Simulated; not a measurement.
# Fe2Li2N2, r2SCAN: a self-consistent calculation at fixed positions

Program: an electronic-structure code (development build), plane waves with its own PAW datasets. The cell is a known structure type with other elements put in, at an estimated volume. It was generated, and needn't be a real material.

## Input

Lengths are in Å, energies in eV and positions fractional. Keys for the starting density, mixing and convergence are left out.

```yaml
crystal:
  lattice:
    - [3.355258, 0.0, 0.0]
    - [0.0, 3.355258, 0.0]
    - [0.0, 0.0, 5.475133]
  atoms:
    - { symbol: Fe, position: [0.0, 0.0, 0.0] }
    - { symbol: Fe, position: [0.5, 0.5, 0.0] }
    - { symbol: Li, position: [0.5, 0.0, 0.76] }
    - { symbol: Li, position: [0.0, 0.5, 0.24] }
    - { symbol: "N", position: [0.5, 0.0, 0.24] }
    - { symbol: "N", position: [0.0, 0.5, 0.76] }
kpoints:
  mp_grid: { grid: [5, 5, 4], shift: [0.5, 0.5, 0.5] }
magnetization:
  spin_polarized: false
scf:
  occupations: { method: fermi_dirac, width: 0.0402 }
  lower_state_search: "off"
hamiltonian:
  pseudopotentials: { kind: paw }
  xc: r2scan
basis:
  ecutwfc: 500
```

## Result

- Free energy: -10147.4126 eV per cell, -1691.2354 eV per atom (its zero depends on the PAW datasets)
- Energy extrapolated to zero smearing: -10147.4020 eV per cell
- Valence electrons: 48
- k-points at the start of the run: 12
- Spin: not polarised

Electrons near each atom are the smooth valence density's integral over a sphere (radii in Å: Fe 1.40, Li 1.40, N 1.02). The spheres may overlap, only waves up to 11 Å⁻¹ are summed, and the values aren't ionic charges.

| Atom | Electrons |
|---|---|
| Fe 1 | 16.52 |
| Fe 2 | 16.52 |
| Li 3 | 3.80 |
| Li 4 | 3.80 |
| N 5 | 4.66 |
| N 6 | 4.66 |

Long-wave Fourier components of the smooth valence density, as its integral over the cell times exp(-iG·r), in electrons:

| h k l | d, Å | Re | Im |
|---|---|---|---|
| 0 0 1 | 5.475 | 29.5 | 0.00 |
| 0 1 1 | 2.861 | 0.00 | -2.81 |
| 0 1 -1 | 2.861 | 0.00 | 2.81 |
| 1 0 1 | 2.861 | 0.00 | 2.81 |
| 1 0 -1 | 2.861 | 0.00 | -2.81 |
| 0 0 2 | 2.738 | 12.2 | 0.00 |
| 1 1 0 | 2.373 | 11.1 | 0.00 |
| 1 -1 0 | 2.373 | 11.1 | 0.00 |
| 1 1 1 | 2.177 | 17.7 | 0.00 |
| 1 1 -1 | 2.177 | 17.7 | 0.00 |
| 1 -1 1 | 2.177 | 17.7 | 0.00 |
| 1 -1 -1 | 2.177 | 17.7 | 0.00 |
| 0 1 2 | 2.121 | 0.00 | 0.02 |
| 0 1 -2 | 2.121 | 0.00 | -0.02 |

This state isn't known to be the ground state.
